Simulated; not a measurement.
# CuIrP2O7, a composed functional: a self-consistent calculation at fixed positions

Program: an electronic-structure code (development build), plane waves with its own PAW datasets. The cell is a known structure type with other elements put in, then strained and with its atoms displaced. It was generated, and needn't be a real material.

## Input

Lengths are in Å, energies in eV and positions fractional. Keys for the starting density, mixing and convergence are left out.

```yaml
crystal:
  lattice:
    - [1.715665, -4.1806, 0.02083]
    - [2.630182, 2.073671, 4.107556]
    - [-2.592855, -2.108645, 4.116452]
  atoms:
    - { symbol: Cu, position: [0.716871, 0.874968, 0.524739] }
    - { symbol: Ir, position: [0.713861, 0.263762, 0.90671] }
    - { symbol: P, position: [0.297937, 0.415202, 0.431718] }
    - { symbol: P, position: [0.113285, 0.808208, 0.999706] }
    - { symbol: O, position: [0.000953, 0.22331, 0.601795] }
    - { symbol: O, position: [0.470325, 0.24571, 0.249002] }
    - { symbol: O, position: [0.500065, 0.537674, 0.614672] }
    - { symbol: O, position: [0.172998, 0.512203, 0.193553] }
    - { symbol: O, position: [0.449854, 0.009903, 0.80719] }
    - { symbol: O, position: [0.912724, 0.653301, 0.867513] }
    - { symbol: O, position: [0.974692, 0.978018, 0.172232] }
kpoints:
  mp_grid: { grid: [4, 4, 4], shift: [0.5, 0.5, 0.5] }
magnetization:
  spin_polarized: false
scf:
  occupations: { method: fermi_dirac }
  lower_state_search: "off"
hamiltonian:
  pseudopotentials: { kind: paw }
  xc:
    exchange: { pbe: { weight: 1.0, kappa: 0.909, mu: 0.27 } }
    correlation: pbe
basis:
  ecutwfc: 420
```

## Result

- Free energy: -24189.1237 eV per cell, -2199.0112 eV per atom (its zero depends on the PAW datasets)
- Energy extrapolated to zero smearing: -24189.0381 eV per cell
- Valence electrons: 88
- k-points at the start of the run: 32
- Spin: not polarised

Electrons near each atom are the smooth valence density's integral over a sphere (radii in Å: Cu 1.40, Ir 1.40, P 1.39, O 0.95). The spheres may overlap, only waves up to 11 Å⁻¹ are summed, and the values aren't ionic charges.

| Atom | Electrons |
|---|---|
| Cu 1 | 19.03 |
| Ir 2 | 16.45 |
| P 3 | 9.11 |
| P 4 | 8.36 |
| O 5 | 5.99 |
| O 6 | 5.90 |
| O 7 | 5.84 |
| O 8 | 5.98 |
| O 9 | 5.87 |
| O 10 | 5.97 |
| O 11 | 5.88 |

Long-wave Fourier components of the smooth valence density, as its integral over the cell times exp(-iG·r), in electrons:

| h k l | d, Å | Re | Im |
|---|---|---|---|
| 0 1 0 | 5.067 | 7.34 | -4.63 |
| 0 0 1 | 5.054 | -3.50 | 9.47 |
| 1 0 0 | 4.335 | -3.07 | 20.5 |
| 0 1 1 | 4.112 | -6.13 | -9.66 |
| 1 0 1 | 3.740 | -7.01 | -10.0 |
| 1 -1 0 | 3.714 | 2.38 | 7.62 |
| 0 1 -1 | 3.210 | -5.47 | -12.7 |
| 1 -1 1 | 3.019 | -20.6 | -31.2 |
| 1 1 1 | 2.999 | 26.2 | -1.27 |
| 1 1 0 | 2.990 | -3.39 | 16.5 |
| 1 0 -1 | 2.972 | 18.5 | -1.42 |
| 1 -1 -1 | 2.968 | -22.0 | -15.7 |
| 0 2 0 | 2.533 | -2.39 | 9.41 |
| 0 0 2 | 2.527 | 6.79 | -2.70 |

This state isn't known to be the ground state.
